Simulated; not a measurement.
# Ru4Ga12Rh, r2SCAN: a self-consistent calculation at fixed positions

Program: an electronic-structure code (development build), plane waves with its own PAW datasets. The cell is a crystal's, with a point defect. It was generated, and needn't be a real material.

## Input

Lengths are in Å, energies in eV and positions fractional. Keys for the starting density, mixing and convergence are left out.

```yaml
crystal:
  lattice:
    - [6.448959, 0.013282, 0.004979]
    - [0.013282, 6.461452, -0.002373]
    - [0.005158, -0.002458, 6.654712]
  atoms:
    - { symbol: Ru, position: [0.34578, 0.330287, 0.015495] }
    - { symbol: Ru, position: [0.141756, 0.842005, 0.504995] }
    - { symbol: Ru, position: [0.682045, 0.67061, 0.003607] }
    - { symbol: Ru, position: [0.841782, 0.147014, 0.49779] }
    - { symbol: Ga, position: [0.004611, 0.507774, 0.005017] }
    - { symbol: Ga, position: [0.003884, 0.51941, 0.485895] }
    - { symbol: Ga, position: [0.487779, 0.99185, 0.507783] }
    - { symbol: Ga, position: [0.50451, 0.000672, 0.987999] }
    - { symbol: Ga, position: [0.147664, 0.144861, 0.244245] }
    - { symbol: Ga, position: [0.351998, 0.655186, 0.765723] }
    - { symbol: Ga, position: [0.868969, 0.845245, 0.285902] }
    - { symbol: Ga, position: [0.648188, 0.341448, 0.760939] }
    - { symbol: Ga, position: [0.665523, 0.335287, 0.207094] }
    - { symbol: Ga, position: [0.849221, 0.847049, 0.750854] }
    - { symbol: Ga, position: [0.341644, 0.63586, 0.268726] }
    - { symbol: Ga, position: [0.176636, 0.142903, 0.716926] }
    - { symbol: Rh, position: [0.90264, 0.187917, 0.062171] }
kpoints:
  mp_grid: { grid: [3, 3, 3], shift: [0.5, 0.5, 0.0] }
magnetization:
  spin_polarized: false
scf:
  occupations: { method: fermi_dirac, width: 0.0112 }
  lower_state_search: "off"
hamiltonian:
  pseudopotentials: { kind: paw }
  xc: r2scan
basis:
  ecutwfc: 500
```

## Result

- Free energy: -75462.5416 eV per cell, -4438.9730 eV per atom (its zero depends on the PAW datasets)
- Energy extrapolated to zero smearing: -75462.5411 eV per cell
- Valence electrons: 237
- k-points at the start of the run: 14
- Spin: not polarised

Electrons near each atom are the smooth valence density's integral over a sphere (radii in Å: Ru 1.40, Ga 1.40, Rh 1.40). The spheres may overlap, only waves up to 11 Å⁻¹ are summed, and the values aren't ionic charges.

| Atom | Electrons |
|---|---|
| Ru 1 | 15.55 |
| Ru 2 | 15.82 |
| Ru 3 | 15.48 |
| Ru 4 | 15.49 |
| Ga 5 | 12.55 |
| Ga 6 | 12.24 |
| Ga 7 | 12.12 |
| Ga 8 | 12.20 |
| Ga 9 | 13.07 |
| Ga 10 | 12.00 |
| Ga 11 | 12.54 |
| Ga 12 | 12.13 |
| Ga 13 | 12.91 |
| Ga 14 | 12.29 |
| Ga 15 | 12.05 |
| Ga 16 | 12.21 |
| Rh 17 | 17.18 |

Long-wave Fourier components of the smooth valence density, as its integral over the cell times exp(-iG·r), in electrons:

| h k l | d, Å | Re | Im |
|---|---|---|---|
| 0 0 1 | 6.655 | 13.4 | -6.86 |
| 0 1 0 | 6.461 | 9.80 | -11.5 |
| 1 0 0 | 6.449 | 16.1 | 8.25 |
| 0 1 -1 | 4.638 | -19.3 | -19.6 |
| 1 0 1 | 4.635 | -18.9 | 1.70 |
| 0 1 1 | 4.634 | -33.9 | -15.3 |
| 1 0 -1 | 4.628 | -23.9 | 22.5 |
| 1 1 0 | 4.574 | 10.3 | -0.43 |
| 1 -1 0 | 4.555 | -1.71 | 6.61 |
| 1 1 1 | 3.770 | -22.4 | -12.7 |
| 1 1 -1 | 3.768 | -20.1 | -1.64 |
| 1 -1 1 | 3.762 | 29.3 | 8.58 |
| 1 -1 -1 | 3.756 | 16.0 | 8.33 |
| 0 0 2 | 3.327 | 15.5 | -9.42 |

This state isn't known to be the ground state.
